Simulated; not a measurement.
# RbZn4As3, r2SCAN0: a self-consistent calculation at fixed positions

Program: an electronic-structure code (development build), plane waves with its own PAW datasets. The cell is a known structure type with other elements put in, at an estimated volume. It was generated, and needn't be a real material.

## Input

Lengths are in Å, energies in eV and positions fractional. Keys for the starting density, mixing and convergence are left out.

```yaml
crystal:
  lattice:
    - [4.232501, 0.0, 0.0]
    - [-2.116251, 3.665456, 0.0]
    - [-2.116251, 1.221819, 11.647446]
  atoms:
    - { symbol: Rb, position: [0.5, 0.5, 0.5] }
    - { symbol: Zn, position: [0.08647, 0.91353, 0.25941] }
    - { symbol: Zn, position: [0.91353, 0.08647, 0.74059] }
    - { symbol: Zn, position: [0.30242, 0.69758, 0.90726] }
    - { symbol: Zn, position: [0.69758, 0.30242, 0.09274] }
    - { symbol: As, position: [0.231, 0.769, 0.693] }
    - { symbol: As, position: [0.769, 0.231, 0.307] }
    - { symbol: As, position: [0.0, 0.0, 0.0] }
kpoints:
  mp_grid: { grid: [3, 3, 1], shift: [0, 0, 0] }
magnetization:
  spin_polarized: false
scf:
  occupations: { method: fermi_dirac }
hamiltonian:
  pseudopotentials: { kind: paw }
  xc: r2scan0
basis:
  ecutwfc: 500
```

## Result

The hybrid ran on the mesh above. Its free energy and density were then corrected to a 5×5×2 mesh, by adding the change that an r2SCAN run showed between the two meshes.

- Free energy: -31168.9002 eV per cell, -3896.1125 eV per atom (its zero depends on the PAW datasets)
- Valence electrons: 102
- k-points at the start of the run: 4
- Spin: not polarised

Electrons near each atom are the smooth valence density's integral over a sphere (radii in Å: Rb 1.40, Zn 1.40, As 1.40). The spheres may overlap, only waves up to 11 Å⁻¹ are summed, and the values aren't ionic charges.

| Atom | Electrons |
|---|---|
| Rb 1 | 7.48 |
| Zn 2 | 11.22 |
| Zn 3 | 11.22 |
| Zn 4 | 11.10 |
| Zn 5 | 11.10 |
| As 6 | 14.27 |
| As 7 | 14.27 |
| As 8 | 14.16 |

Long-wave Fourier components of the smooth valence density, as its integral over the cell times exp(-iG·r), in electrons:

| h k l | d, Å | Re | Im |
|---|---|---|---|
| 0 0 1 | 11.647 | 14.0 | 0.00 |
| 0 0 2 | 5.824 | -12.8 | 0.00 |
| 0 0 3 | 3.882 | 26.9 | 0.00 |
| 1 0 0 | 3.646 | 18.7 | 0.00 |
| 1 -1 -1 | 3.646 | 18.7 | 0.00 |
| 0 1 0 | 3.646 | 18.7 | 0.00 |
| 1 0 -1 | 3.587 | -11.5 | 0.00 |
| 1 -1 0 | 3.587 | -11.5 | 0.00 |
| 0 1 1 | 3.587 | -11.5 | 0.00 |
| 1 0 1 | 3.380 | 29.4 | 0.00 |
| 1 -1 -2 | 3.380 | 29.4 | 0.00 |
| 0 1 -1 | 3.380 | 29.4 | 0.00 |
| 1 0 -2 | 3.246 | -15.5 | 0.00 |
| 0 1 2 | 3.246 | -15.5 | 0.00 |

This state isn't known to be the ground state.
